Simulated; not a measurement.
# Ga2Sc3S8Ca, PBE: a self-consistent calculation at fixed positions

Program: an electronic-structure code (development build), plane waves with its own PAW datasets. The cell is a known structure type with other elements put in, then strained and with its atoms displaced. It was generated, and needn't be a real material.

## Input

Lengths are in Å, energies in eV and positions fractional. Keys for the starting density, mixing and convergence are left out.

```yaml
crystal:
  lattice:
    - [4.181033, 6.802857, 0.006244]
    - [-3.978765, 6.686078, -0.011991]
    - [0.014605, -0.002658, 5.77354]
  atoms:
    - { symbol: Ga, position: [0.671702, 0.661818, 0.399415] }
    - { symbol: Ga, position: [0.31211, 0.347995, 0.648113] }
    - { symbol: Sc, position: [0.516405, 0.495715, 0.014591] }
    - { symbol: Sc, position: [1.3e-05, 0.496492, 0.995226] }
    - { symbol: Sc, position: [0.525952, 0.984017, 0.973088] }
    - { symbol: S, position: [0.684596, 0.649748, 0.780901] }
    - { symbol: S, position: [0.347114, 0.320457, 0.231855] }
    - { symbol: S, position: [0.34676, 0.818413, 0.233144] }
    - { symbol: S, position: [0.837319, 0.356766, 0.211826] }
    - { symbol: S, position: [0.82815, 0.800017, 0.243954] }
    - { symbol: S, position: [0.149267, 0.180888, 0.762705] }
    - { symbol: S, position: [0.174325, 0.620897, 0.754883] }
    - { symbol: S, position: [0.641443, 0.19579, 0.786929] }
    - { symbol: Ca, position: [0.004159, 0.007823, 0.535244] }
kpoints:
  mp_grid: { grid: [3, 3, 3], shift: [0.5, 0.0, 0.5] }
magnetization:
  spin_polarized: false
scf:
  occupations: { method: fermi_dirac }
  lower_state_search: "off"
hamiltonian:
  pseudopotentials: { kind: paw }
  xc: pbe
basis:
  ecutwfc: 420
```

## Result

- Free energy: -23025.5709 eV per cell, -1644.6836 eV per atom (its zero depends on the PAW datasets)
- Energy extrapolated to zero smearing: -23025.4874 eV per cell
- Valence electrons: 117
- k-points at the start of the run: 14
- Spin: not polarised

Electrons near each atom are the smooth valence density's integral over a sphere (radii in Å: Ga 1.40, Sc 1.40, S 1.32, Ca 1.40). The spheres may overlap, only waves up to 11 Å⁻¹ are summed, and the values aren't ionic charges.

| Atom | Electrons |
|---|---|
| Ga 1 | 12.38 |
| Ga 2 | 12.56 |
| Sc 3 | 9.64 |
| Sc 4 | 9.74 |
| Sc 5 | 9.48 |
| S 6 | 5.54 |
| S 7 | 5.35 |
| S 8 | 5.31 |
| S 9 | 5.45 |
| S 10 | 5.46 |
| S 11 | 5.43 |
| S 12 | 5.66 |
| S 13 | 5.43 |
| Ca 14 | 8.40 |

Long-wave Fourier components of the smooth valence density, as its integral over the cell times exp(-iG·r), in electrons:

| h k l | d, Å | Re | Im |
|---|---|---|---|
| 1 0 0 | 7.072 | -11.7 | 2.24 |
| 0 1 0 | 6.891 | -18.8 | -0.52 |
| 1 1 0 | 6.742 | -16.0 | -1.94 |
| 0 0 1 | 5.774 | 8.10 | 4.95 |
| 1 0 1 | 4.480 | 4.81 | 3.90 |
| 1 0 -1 | 4.464 | -22.9 | 0.15 |
| 0 1 -1 | 4.435 | -22.3 | -3.23 |
| 0 1 1 | 4.415 | 6.71 | -1.73 |
| 1 1 -1 | 4.388 | 6.55 | 2.98 |
| 1 1 1 | 4.383 | -20.8 | -0.06 |
| 1 -1 0 | 4.079 | 19.8 | 1.80 |
| 2 1 0 | 3.986 | 19.2 | -2.42 |
| 1 2 0 | 3.889 | 20.3 | -2.49 |
| 2 0 0 | 3.536 | 2.85 | -5.00 |

This state isn't known to be the ground state.
